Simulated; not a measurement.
# Mg4Fe2Si2O8, a composed functional +U: a self-consistent calculation at fixed positions

Program: an electronic-structure code (development build), plane waves with its own PAW datasets. The cell is a known structure type with other elements put in, then strained and with its atoms displaced. It was generated, and needn't be a real material.

## Input

Lengths are in Å, energies in eV and positions fractional. Keys for the starting density, mixing and convergence are left out.

```yaml
crystal:
  lattice:
    - [6.375632, 0.005725, 0.003488]
    - [0.00488, 5.442438, 0.008718]
    - [0.002763, 0.0081, 5.062563]
  atoms:
    - { symbol: Mg, position: [0.242002, 0.328016, 0.998471] }
    - { symbol: Mg, position: [0.248668, 0.673778, 0.502614] }
    - { symbol: Mg, position: [0.750891, 0.337456, 0.001334] }
    - { symbol: Mg, position: [0.749145, 0.664723, 0.509816] }
    - { symbol: Fe, position: [0.50609, 0.824178, 0.998785] }
    - { symbol: Fe, position: [0.996857, 0.172114, 0.502957] }
    - { symbol: Si, position: [0.003977, 0.831105, 0.007664] }
    - { symbol: Si, position: [0.493326, 0.166477, 0.50674] }
    - { symbol: O, position: [0.219243, 0.690089, 0.893562] }
    - { symbol: O, position: [0.283882, 0.31917, 0.393762] }
    - { symbol: O, position: [0.782718, 0.686349, 0.889618] }
    - { symbol: O, position: [0.719995, 0.316709, 0.398154] }
    - { symbol: O, position: [0.995908, 0.131371, 0.925418] }
    - { symbol: O, position: [0.505559, 0.875647, 0.42633] }
    - { symbol: O, position: [0.504247, 0.166162, 0.856014] }
    - { symbol: O, position: [0.000332, 0.82147, 0.343418] }
kpoints:
  mp_grid: { grid: [3, 4, 4], shift: [0.5, 0.0, 0.0] }
magnetization:
  spin_polarized: false
scf:
  occupations: { method: fermi_dirac }
  lower_state_search: "off"
hamiltonian:
  pseudopotentials: { kind: paw }
  xc: { exchange: rpbe, correlation: pbe }
  hubbard:
    projectors: all-electron-ortho-atomic
    sites: [{ species: Fe, l: d, u_eff: 6.47 }]
basis:
  ecutwfc: 420
```

## Result

- Free energy: -22507.2289 eV per cell, -1406.7018 eV per atom (its zero depends on the PAW datasets)
- Energy extrapolated to zero smearing: -22507.1690 eV per cell
- Valence electrons: 128
- k-points at the start of the run: 26
- Spin: not polarised

Electrons near each atom are the smooth valence density's integral over a sphere (radii in Å: Mg 1.40, Fe 1.40, Si 1.40, O 0.95). The spheres may overlap, only waves up to 11 Å⁻¹ are summed, and the values aren't ionic charges.

| Atom | Electrons |
|---|---|
| Mg 1 | 9.71 |
| Mg 2 | 9.76 |
| Mg 3 | 9.79 |
| Mg 4 | 9.84 |
| Fe 5 | 15.89 |
| Fe 6 | 15.84 |
| Si 7 | 6.27 |
| Si 8 | 6.17 |
| O 9 | 5.87 |
| O 10 | 5.86 |
| O 11 | 5.87 |
| O 12 | 5.84 |
| O 13 | 5.88 |
| O 14 | 5.89 |
| O 15 | 5.84 |
| O 16 | 5.87 |

Eigenvalues of the Hubbard occupation matrices (for one spin):

- Fe 5 3d: 0.04 0.51 0.96 0.98 0.98
- Fe 6 3d: 0.04 0.58 0.95 0.97 0.98

Long-wave Fourier components of the smooth valence density, as its integral over the cell times exp(-iG·r), in electrons:

| h k l | d, Å | Re | Im |
|---|---|---|---|
| 1 0 0 | 6.376 | 0.54 | 1.20 |
| 0 1 0 | 5.442 | 2.57 | 0.45 |
| 0 0 1 | 5.062 | 0.13 | 1.07 |
| 1 1 0 | 4.143 | -0.43 | -15.5 |
| 1 -1 0 | 4.136 | -0.36 | 14.9 |
| 1 0 1 | 3.967 | -16.7 | -0.88 |
| 1 0 -1 | 3.963 | -15.7 | 1.17 |
| 0 1 1 | 3.713 | -1.03 | 1.39 |
| 0 1 -1 | 3.701 | 1.19 | 1.19 |
| 1 1 1 | 3.211 | -7.66 | -2.23 |
| 1 -1 -1 | 3.205 | -6.67 | 1.86 |
| 1 1 -1 | 3.201 | -9.48 | 1.43 |
| 1 -1 1 | 3.200 | -7.55 | -0.93 |
| 2 0 0 | 3.188 | -1.49 | -1.31 |

This state isn't known to be the ground state.
